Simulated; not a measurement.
# SbNi2Li3O6, LDA: a self-consistent calculation at fixed positions

Program: an electronic-structure code (development build), plane waves with its own PAW datasets. The cell is a slab in vacuum. It was generated, and needn't be a real material.

## Input

Lengths are in Å, energies in eV and positions fractional. Keys for the starting density, mixing and convergence are left out.

```yaml
crystal:
  lattice:
    - [5.066792, 0.0, 0.0]
    - [-0.76199, 5.000281, 0.0]
    - [0.0, 0.0, 20.8377571]
  atoms:
    - { symbol: Sb, position: [0.792455, 0.328174, 0.54402214] }
    - { symbol: Ni, position: [0.014887, 0.375567, 0.40791338] }
    - { symbol: Ni, position: [0.898022, 0.811661, 0.47753728] }
    - { symbol: Li, position: [0.271402, 0.048041, 0.57802934] }
    - { symbol: Li, position: [0.387372, 0.571375, 0.50997835] }
    - { symbol: Li, position: [0.431139, 0.075366, 0.43912227] }
    - { symbol: O, position: [0.110363, 0.201906, 0.49869974] }
    - { symbol: O, position: [0.534275, 0.41468, 0.59208662] }
    - { symbol: O, position: [0.203102, 0.731453, 0.42092138] }
    - { symbol: O, position: [0.625149, 0.952408, 0.52559973] }
    - { symbol: O, position: [0.695251, 0.467692, 0.45765848] }
    - { symbol: O, position: [0.034177, 0.667777, 0.56263963] }
kpoints:
  mp_grid: { grid: [4, 4, 1], shift: [0.5, 0.0, 0.0] }
magnetization:
  spin_polarized: false
scf:
  occupations: { method: fermi_dirac }
  lower_state_search: "off"
hamiltonian:
  pseudopotentials: { kind: paw }
  xc: lda
efield:
  axis: 3
  dipole_correction: true
basis:
  ecutwfc: 420
```

## Result

- Free energy: -21814.2928 eV per cell, -1817.8577 eV per atom (its zero depends on the PAW datasets)
- Energy extrapolated to zero smearing: -21814.1163 eV per cell
- Valence electrons: 96
- k-points at the start of the run: 8
- Spin: not polarised

Electrons near each atom are the smooth valence density's integral over a sphere (radii in Å: Sb 1.40, Ni 1.38, Li 1.40, O 0.95). The spheres may overlap, only waves up to 11 Å⁻¹ are summed, and the values aren't ionic charges.

| Atom | Electrons |
|---|---|
| Sb 1 | 14.21 |
| Ni 2 | 17.45 |
| Ni 3 | 17.98 |
| Li 4 | 2.94 |
| Li 5 | 3.33 |
| Li 6 | 2.95 |
| O 7 | 5.61 |
| O 8 | 5.73 |
| O 9 | 5.50 |
| O 10 | 5.65 |
| O 11 | 5.67 |
| O 12 | 5.59 |

Long-wave Fourier components of the smooth valence density, as the integral over the cell of the density times exp(-iG·r), in electrons:

| h k l | d, Å | Re | Im |
|---|---|---|---|
| 0 0 1 | 20.838 | -88.5 | -5.70 |
| 0 0 2 | 10.419 | 68.5 | 9.27 |
| 0 0 3 | 6.946 | -41.9 | -9.49 |
| 0 0 4 | 5.209 | 16.2 | 6.48 |
| 1 0 0 | 5.009 | 27.5 | 14.8 |
| 0 1 0 | 5.000 | -15.5 | -4.58 |
| 1 0 1 | 4.870 | -28.9 | -26.0 |
| 1 0 -1 | 4.870 | -21.3 | -4.07 |
| 0 1 1 | 4.862 | 12.9 | 5.67 |
| 0 1 -1 | 4.862 | 12.2 | 0.16 |
| 1 0 2 | 4.514 | 25.2 | 33.6 |
| 1 0 -2 | 4.514 | 12.4 | -2.59 |
| 0 1 2 | 4.508 | -6.25 | -2.94 |
| 0 1 -2 | 4.508 | -3.40 | 5.79 |

This state isn't known to be the ground state. Spin polarisation was switched off, and a magnetic state may lie much lower.
